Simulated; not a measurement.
# N6FeC6Ag3, PBE: a self-consistent calculation at fixed positions

Program: an electronic-structure code (development build), plane waves with its own PAW datasets. The cell matches entry 4124085 of the Crystallography Open Database, at 1.032 times its volume per atom.

## Input

Lengths are in Å, energies in eV and positions fractional. Keys for the starting density, mixing and convergence are left out.

```yaml
crystal:
  lattice:
    - [6.788195, 0.0, 0.0]
    - [-3.394098, 5.878754, 0.0]
    - [0.0, 0.0, 7.599076]
  atoms:
    - { symbol: "N", position: [0.34271, 0.0, 0.26911] }
    - { symbol: "N", position: [0.0, 0.34271, 0.26911] }
    - { symbol: "N", position: [0.65729, 0.65729, 0.26911] }
    - { symbol: "N", position: [1.0, 0.65729, 0.73089] }
    - { symbol: "N", position: [0.65729, 0.0, 0.73089] }
    - { symbol: "N", position: [0.34271, 0.34271, 0.73089] }
    - { symbol: Fe, position: [0.0, 0.0, 0.0] }
    - { symbol: C, position: [0.22468, 0.0, 0.15765] }
    - { symbol: C, position: [0.0, 0.22468, 0.15765] }
    - { symbol: C, position: [0.77532, 0.77532, 0.15765] }
    - { symbol: C, position: [0.0, 0.77532, 0.84235] }
    - { symbol: C, position: [0.77532, 0.0, 0.84235] }
    - { symbol: C, position: [0.22468, 0.22468, 0.84235] }
    - { symbol: Ag, position: [0.5, 0.0, 0.5] }
    - { symbol: Ag, position: [0.0, 0.5, 0.5] }
    - { symbol: Ag, position: [0.5, 0.5, 0.5] }
kpoints:
  mp_grid: { grid: [3, 3, 3], shift: [0.0, 0.0, 0.5] }
magnetization:
  spin_polarized: false
scf:
  occupations: { method: fermi_dirac }
  lower_state_search: "off"
hamiltonian:
  pseudopotentials: { kind: paw }
  xc: pbe
basis:
  ecutwfc: 420
```

## Result

- Free energy: -31055.1987 eV per cell, -1940.9499 eV per atom (its zero depends on the PAW datasets)
- Energy extrapolated to zero smearing: -31055.0644 eV per cell
- Valence electrons: 127
- k-points at the start of the run: 7
- Spin: not polarised

Electrons near each atom are the smooth valence density's integral over a sphere (radii in Å: N 1.02, Fe 1.40, C 1.06, Ag 1.40). The spheres may overlap, only waves up to 11 Å⁻¹ are summed, and the values aren't ionic charges.

| Atom | Electrons |
|---|---|
| N 1 | 5.35 |
| N 2 | 5.35 |
| N 3 | 5.35 |
| N 4 | 5.35 |
| N 5 | 5.35 |
| N 6 | 5.35 |
| Fe 7 | 17.04 |
| C 8 | 4.58 |
| C 9 | 4.58 |
| C 10 | 4.58 |
| C 11 | 4.58 |
| C 12 | 4.58 |
| C 13 | 4.58 |
| Ag 14 | 18.08 |
| Ag 15 | 18.08 |
| Ag 16 | 18.08 |

Long-wave Fourier components of the smooth valence density, as its integral over the cell times exp(-iG·r), in electrons:

| h k l | d, Å | Re | Im |
|---|---|---|---|
| 0 0 1 | 7.599 | -29.1 | 0.00 |
| 0 1 0 | 5.879 | 5.68 | 0.00 |
| 1 0 0 | 5.879 | 5.68 | 0.00 |
| 1 -1 0 | 5.879 | 5.68 | 0.00 |
| 0 1 1 | 4.650 | 33.9 | 0.00 |
| 0 1 -1 | 4.650 | 33.9 | 0.00 |
| 1 0 1 | 4.650 | 33.9 | 0.00 |
| 1 0 -1 | 4.650 | 33.9 | 0.00 |
| 1 -1 1 | 4.650 | 33.9 | 0.00 |
| 1 -1 -1 | 4.650 | 33.9 | 0.00 |
| 0 0 2 | 3.800 | 26.8 | 0.00 |
| 1 1 0 | 3.394 | -15.5 | 0.00 |
| 1 -2 0 | 3.394 | -15.5 | 0.00 |
| 2 -1 0 | 3.394 | -15.5 | 0.00 |

This state isn't known to be the ground state.
